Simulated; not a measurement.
# Mn2K2S4, r2SCAN: a self-consistent calculation at fixed positions

Program: an electronic-structure code (development build), plane waves with its own PAW datasets. The cell is a known structure type with other elements put in, at an estimated volume. It was generated, and needn't be a real material.

## Input

Lengths are in Å, energies in eV and positions fractional. Keys for the starting density, mixing and convergence are left out.

```yaml
crystal:
  lattice:
    - [3.59662646, 5.75348514, 0.0]
    - [3.59662646, -5.75348514, 0.0]
    - [2.16190687, 0.0, -5.04410427]
  atoms:
    - { symbol: Mn, position: [0.002, 0.998, 0.75], spin: 4.5 }
    - { symbol: Mn, position: [0.998, 0.002, 0.25], spin: -4.5 }
    - { symbol: K, position: [0.359, 0.641, 0.75] }
    - { symbol: K, position: [0.641, 0.359, 0.25] }
    - { symbol: S, position: [0.295, 0.077, 0.877] }
    - { symbol: S, position: [0.923, 0.705, 0.623] }
    - { symbol: S, position: [0.705, 0.923, 0.123] }
    - { symbol: S, position: [0.077, 0.295, 0.377] }
kpoints:
  mp_grid: { grid: [3, 3, 4], shift: [0.5, 0.5, 0.0] }
magnetization:
  spin_polarized: true
scf:
  occupations: { method: fermi_dirac }
hamiltonian:
  pseudopotentials: { kind: paw }
  xc: r2scan
basis:
  ecutwfc: 500
```

## Result

- Free energy: -14524.6821 eV per cell, -1815.5853 eV per atom (its zero depends on the PAW datasets)
- Energy extrapolated to zero smearing: -14524.5787 eV per cell
- Valence electrons: 72
- k-points at the start of the run: 14
- Spin: collinear
- Total spin moment of the cell: about 0.0 μB

Electrons near each atom are the smooth valence density's integral over a sphere (radii in Å: Mn 1.40, K 1.40, S 1.32). The spheres may overlap, only waves up to 11 Å⁻¹ are summed, and the values aren't ionic charges. The spin moments are the program's own, from other spheres that don't overlap.

| Atom | Electrons | Spin moment, μB |
|---|---|---|
| Mn 1 | 14.89 | 2.96 |
| Mn 2 | 14.89 | -2.96 |
| K 3 | 7.81 | 0.00 |
| K 4 | 7.81 | 0.00 |
| S 5 | 5.45 | -0.02 |
| S 6 | 5.45 | -0.02 |
| S 7 | 5.45 | 0.02 |
| S 8 | 5.45 | 0.02 |

Long-wave Fourier components of the smooth valence density, as its integral over the cell times exp(-iG·r), in electrons:

| h k l | d, Å | Re | Im |
|---|---|---|---|
| 1 -1 0 | 5.753 | 27.5 | 0.00 |
| 0 1 0 | 5.733 | 23.2 | 0.00 |
| 1 0 0 | 5.733 | 23.2 | 0.00 |
| 0 1 1 | 4.657 | -6.43 | 0.00 |
| 1 0 1 | 4.657 | 6.43 | 0.00 |
| 1 -1 1 | 3.793 | -1.11 | 0.00 |
| 1 -1 -1 | 3.793 | 1.11 | 0.00 |
| 1 -2 0 | 3.318 | 29.2 | 0.00 |
| 2 -1 0 | 3.318 | 29.2 | 0.00 |
| 1 1 0 | 3.306 | 24.3 | 0.00 |
| 0 1 -1 | 3.273 | 15.9 | 0.00 |
| 1 0 -1 | 3.273 | -15.9 | 0.00 |
| 1 -2 -1 | 3.064 | -1.97 | 0.00 |
| 2 -1 1 | 3.064 | 1.97 | 0.00 |

This state isn't known to be the ground state.
